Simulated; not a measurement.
# PaNa3F8, a composed functional: a self-consistent calculation at fixed positions

Program: an electronic-structure code (development build), plane waves with its own PAW datasets. The cell is disordered. It was generated, and needn't be a real material.

## Input

Lengths are in Å, energies in eV and positions fractional. Keys for the starting density, mixing and convergence are left out.

```yaml
crystal:
  lattice:
    - [4.677971, -0.513262, -0.009545]
    - [1.271356, 5.378355, -0.108604]
    - [-0.277806, 1.079622, 6.775671]
  atoms:
    - { symbol: Pa, position: [0.026517, 0.549761, 0.109679] }
    - { symbol: Na, position: [0.502203, 0.135985, 0.442045] }
    - { symbol: Na, position: [0.972015, 0.441488, 0.603514] }
    - { symbol: Na, position: [0.567418, 0.182275, 0.93996] }
    - { symbol: F, position: [0.226175, 0.76498, 0.715531] }
    - { symbol: F, position: [0.101166, 0.030791, 0.928166] }
    - { symbol: F, position: [0.16566, 0.85323, 0.362866] }
    - { symbol: F, position: [0.92215, 0.098646, 0.249487] }
    - { symbol: F, position: [0.482691, 0.753186, 0.991329] }
    - { symbol: F, position: [0.951837, 0.00328, 0.699225] }
    - { symbol: F, position: [0.666881, 0.703739, 0.789328] }
    - { symbol: F, position: [0.465749, 0.520383, 0.670138] }
kpoints:
  mp_grid: { grid: [4, 4, 3], shift: [0.0, 0.5, 0.0] }
magnetization:
  spin_polarized: false
scf:
  occupations: { method: cold, width: 0.0975 }
  lower_state_search: "off"
hamiltonian:
  pseudopotentials: { kind: paw }
  xc:
    exchange: { pbe: { weight: 1.0, kappa: 0.471, mu: 0.2115 } }
    correlation: lda
basis:
  ecutwfc: 420
```

## Result

- Free energy: -24705.8786 eV per cell, -2058.8232 eV per atom (its zero depends on the PAW datasets)
- Energy extrapolated to zero smearing: -24705.8760 eV per cell
- Valence electrons: 96
- k-points at the start of the run: 24
- Spin: not polarised

Electrons near each atom are the smooth valence density's integral over a sphere (radii in Å: Pa 1.40, Na 1.40, F 0.96). The spheres may overlap, only waves up to 11 Å⁻¹ are summed, and the values aren't ionic charges.

| Atom | Electrons |
|---|---|
| Pa 1 | 9.45 |
| Na 2 | 8.20 |
| Na 3 | 8.28 |
| Na 4 | 8.27 |
| F 5 | 6.59 |
| F 6 | 6.67 |
| F 7 | 6.65 |
| F 8 | 6.66 |
| F 9 | 6.68 |
| F 10 | 6.64 |
| F 11 | 6.72 |
| F 12 | 6.67 |

Long-wave Fourier components of the smooth valence density, as its integral over the cell times exp(-iG·r), in electrons:

| h k l | d, Å | Re | Im |
|---|---|---|---|
| 0 0 1 | 6.794 | 4.45 | 15.5 |
| 0 1 0 | 5.437 | 7.43 | 7.02 |
| 1 0 0 | 4.657 | 6.08 | -3.93 |
| 0 1 1 | 4.550 | -6.60 | -1.70 |
| 0 1 -1 | 3.994 | 10.7 | 10.7 |
| 1 0 -1 | 3.985 | -1.27 | 10.4 |
| 1 1 0 | 3.791 | 13.8 | -1.87 |
| 1 0 1 | 3.712 | -5.66 | -4.13 |
| 0 0 2 | 3.397 | -2.07 | -0.28 |
| 1 1 1 | 3.355 | 4.23 | -0.25 |
| 1 -1 0 | 3.328 | -6.44 | -2.34 |
| 1 1 -1 | 3.268 | -6.93 | -9.18 |
| 1 -1 -1 | 3.163 | 7.11 | -5.32 |
| 0 1 2 | 3.070 | 3.61 | 12.6 |

This state isn't known to be the ground state.
